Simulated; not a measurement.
# F6YCs2Na, a composed functional: a self-consistent calculation at fixed positions

Program: an electronic-structure code (development build), plane waves with its own PAW datasets. The cell matches entry 1539464 of the Crystallography Open Database, at 1.004 times its volume per atom.

## Input

Lengths are in Å, energies in eV and positions fractional. Keys for the starting density, mixing and convergence are left out.

```yaml
crystal:
  lattice:
    - [0.0, 4.543569, 4.543569]
    - [4.543569, 0.0, 4.543569]
    - [4.543569, 4.543569, 0.0]
  atoms:
    - { symbol: F, position: [0.75, 0.25, 0.25] }
    - { symbol: F, position: [0.25, 0.75, 0.25] }
    - { symbol: F, position: [0.25, 0.75, 0.75] }
    - { symbol: F, position: [0.75, 0.25, 0.75] }
    - { symbol: F, position: [0.25, 0.25, 0.75] }
    - { symbol: F, position: [0.75, 0.75, 0.25] }
    - { symbol: "Y", position: [0.0, 0.0, 0.0] }
    - { symbol: Cs, position: [0.25, 0.25, 0.25] }
    - { symbol: Cs, position: [0.75, 0.75, 0.75] }
    - { symbol: Na, position: [0.5, 0.5, 0.5] }
kpoints:
  mp_grid: { grid: [4, 4, 4], shift: [0.0, 0.0, 0.0] }
magnetization:
  spin_polarized: false
scf:
  occupations: { method: fermi_dirac, width: 0.0161 }
  lower_state_search: "off"
hamiltonian:
  pseudopotentials: { kind: paw }
  xc: { exchange: r2scan, correlation: pbesol }
basis:
  ecutwfc: 500
```

## Result

- Free energy: -21635.1617 eV per cell, -2163.5162 eV per atom (its zero depends on the PAW datasets)
- Energy extrapolated to zero smearing: -21635.1617 eV per cell
- Valence electrons: 80
- k-points at the start of the run: 8
- Spin: not polarised

Electrons near each atom are the smooth valence density's integral over a sphere (radii in Å: F 0.96, Y 1.40, Cs 1.40, Na 1.40). The spheres may overlap, only waves up to 11 Å⁻¹ are summed, and the values aren't ionic charges.

| Atom | Electrons |
|---|---|
| F 1 | 6.74 |
| F 2 | 6.74 |
| F 3 | 6.74 |
| F 4 | 6.74 |
| F 5 | 6.74 |
| F 6 | 6.74 |
| Y 7 | 8.77 |
| Cs 8 | 6.70 |
| Cs 9 | 6.70 |
| Na 10 | 8.44 |

Long-wave Fourier components of the smooth valence density, as its integral over the cell times exp(-iG·r), in electrons:

| h k l | d, Å | Re | Im |
|---|---|---|---|
| 0 0 1 | 5.247 | 0.07 | 0.00 |
| 0 1 0 | 5.247 | 0.07 | 0.00 |
| 1 0 0 | 5.247 | 0.07 | 0.00 |
| 1 1 1 | 5.247 | 0.07 | 0.00 |
| 0 1 1 | 4.544 | 17.2 | 0.00 |
| 1 0 1 | 4.544 | 17.2 | 0.00 |
| 1 1 0 | 4.544 | 17.2 | 0.00 |
| 0 1 -1 | 3.213 | 7.71 | 0.00 |
| 1 0 -1 | 3.213 | 7.71 | 0.00 |
| 1 1 2 | 3.213 | 7.71 | 0.00 |
| 1 2 1 | 3.213 | 7.71 | 0.00 |
| 1 -1 0 | 3.213 | 7.71 | 0.00 |
| 2 1 1 | 3.213 | 7.71 | 0.00 |
| 0 1 2 | 2.740 | -1.71 | 0.00 |

This state isn't known to be the ground state.
